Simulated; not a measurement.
# Ga4Pt12, revPBE: a self-consistent calculation at fixed positions

Program: an electronic-structure code (development build), plane waves with its own PAW datasets. The cell is strained, with displaced atoms. It was generated, and needn't be a real material.

## Input

Lengths are in Å, energies in eV and positions fractional. Keys for the starting density, mixing and convergence are left out.

```yaml
crystal:
  lattice:
    - [5.608497, 0.145103, -0.135085]
    - [0.145103, 5.653634, -0.062186]
    - [-0.194668, -0.089615, 8.003942]
  atoms:
    - { symbol: Ga, position: [0.002831, 0.47765, 0.259286] }
    - { symbol: Ga, position: [0.514109, 0.977823, 0.256574] }
    - { symbol: Ga, position: [0.520532, 0.001898, 0.745268] }
    - { symbol: Ga, position: [0.954281, 0.492089, 0.737192] }
    - { symbol: Pt, position: [0.206342, 0.750027, 0.012237] }
    - { symbol: Pt, position: [0.227159, 0.251123, 0.023053] }
    - { symbol: Pt, position: [0.753655, 0.289724, 0.011096] }
    - { symbol: Pt, position: [0.763076, 0.762262, 0.962348] }
    - { symbol: Pt, position: [0.025773, 0.991719, 0.262816] }
    - { symbol: Pt, position: [0.519366, 0.509274, 0.741254] }
    - { symbol: Pt, position: [0.000943, 0.002578, 0.754056] }
    - { symbol: Pt, position: [0.498078, 0.473509, 0.231509] }
    - { symbol: Pt, position: [0.327739, 0.766435, 0.501241] }
    - { symbol: Pt, position: [0.207785, 0.285181, 0.507483] }
    - { symbol: Pt, position: [0.704832, 0.220876, 0.511542] }
    - { symbol: Pt, position: [0.778742, 0.739521, 0.49573] }
kpoints:
  mp_grid: { grid: [3, 3, 3], shift: [0.0, 0.0, 0.5] }
magnetization:
  spin_polarized: false
scf:
  occupations: { method: fermi_dirac }
  lower_state_search: "off"
hamiltonian:
  pseudopotentials: { kind: paw }
  xc: revpbe
basis:
  ecutwfc: 420
```

## Result

- Free energy: -165545.9004 eV per cell, -10346.6188 eV per atom (its zero depends on the PAW datasets)
- Energy extrapolated to zero smearing: -165545.7338 eV per cell
- Valence electrons: 268
- k-points at the start of the run: 14
- Spin: not polarised

Electrons near each atom are the smooth valence density's integral over a sphere (radii in Å: Ga 1.40, Pt 1.40). The spheres may overlap, only waves up to 11 Å⁻¹ are summed, and the values aren't ionic charges.

| Atom | Electrons |
|---|---|
| Ga 1 | 12.20 |
| Ga 2 | 12.04 |
| Ga 3 | 12.18 |
| Ga 4 | 12.30 |
| Pt 5 | 17.03 |
| Pt 6 | 17.04 |
| Pt 7 | 17.08 |
| Pt 8 | 17.18 |
| Pt 9 | 16.99 |
| Pt 10 | 17.12 |
| Pt 11 | 17.01 |
| Pt 12 | 17.06 |
| Pt 13 | 17.11 |
| Pt 14 | 17.03 |
| Pt 15 | 17.09 |
| Pt 16 | 17.10 |

Long-wave Fourier components of the smooth valence density, as its integral over the cell times exp(-iG·r), in electrons:

| h k l | d, Å | Re | Im |
|---|---|---|---|
| 0 0 1 | 7.996 | -3.11 | 0.86 |
| 0 1 0 | 5.647 | -2.51 | -0.88 |
| 1 0 0 | 5.598 | 2.85 | 6.76 |
| 1 0 -1 | 4.692 | 22.8 | -0.47 |
| 0 1 -1 | 4.657 | 1.45 | -1.15 |
| 0 1 1 | 4.569 | -8.37 | -0.25 |
| 1 0 1 | 4.487 | -3.74 | -1.92 |
| 1 1 0 | 4.080 | 8.44 | -5.80 |
| 0 0 2 | 3.998 | 10.6 | -6.26 |
| 1 -1 0 | 3.878 | 11.9 | -0.85 |
| 1 1 -1 | 3.709 | 2.73 | 3.11 |
| 1 1 1 | 3.564 | 7.76 | 0.05 |
| 1 -1 -1 | 3.516 | 2.57 | -13.1 |
| 1 -1 1 | 3.464 | 3.72 | -7.85 |

This state isn't known to be the ground state.
